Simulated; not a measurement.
# PtIr2Cl5, r2SCAN: a self-consistent calculation at fixed positions

Program: an electronic-structure code (development build), plane waves with its own PAW datasets. The cell is a crystal's, with a point defect. It was generated, and needn't be a real material.

## Input

Lengths are in Å, energies in eV and positions fractional. Keys for the starting density, mixing and convergence are left out.

```yaml
crystal:
  lattice:
    - [-0.014499, 4.532674, 4.268135]
    - [4.75712, -0.086537, 4.340174]
    - [4.749904, 4.597498, -0.079322]
  atoms:
    - { symbol: Pt, position: [0.995999, 0.997057, 0.007496] }
    - { symbol: Ir, position: [0.241587, 0.250705, 0.253372] }
    - { symbol: Ir, position: [0.741272, 0.745463, 0.759016] }
    - { symbol: Cl, position: [0.769831, 0.240512, 0.22856] }
    - { symbol: Cl, position: [0.245027, 0.748747, 0.239692] }
    - { symbol: Cl, position: [0.22672, 0.768732, 0.77609] }
    - { symbol: Cl, position: [0.225918, 0.233205, 0.771033] }
    - { symbol: Cl, position: [0.762056, 0.762284, 0.239412] }
kpoints:
  mp_grid: { grid: [4, 4, 4], shift: [0.5, 0.5, 0.0] }
magnetization:
  spin_polarized: false
scf:
  occupations: { method: fermi_dirac }
  lower_state_search: "off"
hamiltonian:
  pseudopotentials: { kind: paw }
  xc: r2scan
basis:
  ecutwfc: 500
```

## Result

- Free energy: -41840.5020 eV per cell, -5230.0627 eV per atom (its zero depends on the PAW datasets)
- Energy extrapolated to zero smearing: -41840.2030 eV per cell
- Valence electrons: 87
- k-points at the start of the run: 32
- Spin: not polarised

Electrons near each atom are the smooth valence density's integral over a sphere (radii in Å: Pt 1.40, Ir 1.40, Cl 1.28). The spheres may overlap, only waves up to 11 Å⁻¹ are summed, and the values aren't ionic charges.

| Atom | Electrons |
|---|---|
| Pt 1 | 18.07 |
| Ir 2 | 15.28 |
| Ir 3 | 15.28 |
| Cl 4 | 6.27 |
| Cl 5 | 6.28 |
| Cl 6 | 6.29 |
| Cl 7 | 6.55 |
| Cl 8 | 6.54 |

Long-wave Fourier components of the smooth valence density, as its integral over the cell times exp(-iG·r), in electrons:

| h k l | d, Å | Re | Im |
|---|---|---|---|
| 0 1 0 | 5.333 | 16.5 | 5.84 |
| 0 0 1 | 5.323 | 18.6 | -6.35 |
| 1 0 0 | 5.215 | 17.7 | -5.08 |
| 1 1 1 | 5.194 | 17.7 | -5.54 |
| 0 1 1 | 4.761 | -6.96 | 0.95 |
| 1 0 1 | 4.606 | 3.07 | -1.19 |
| 1 1 0 | 4.342 | -6.94 | -1.59 |
| 1 -1 0 | 3.318 | 29.6 | 0.77 |
| 1 1 2 | 3.303 | 29.6 | -1.27 |
| 0 1 -1 | 3.214 | 28.7 | 1.60 |
| 1 0 -1 | 3.211 | 21.5 | 1.95 |
| 1 2 1 | 3.205 | 21.3 | 1.62 |
| 2 1 1 | 3.107 | 28.0 | 0.84 |
| 0 2 1 | 2.848 | 8.81 | 3.25 |

This state isn't known to be the ground state.
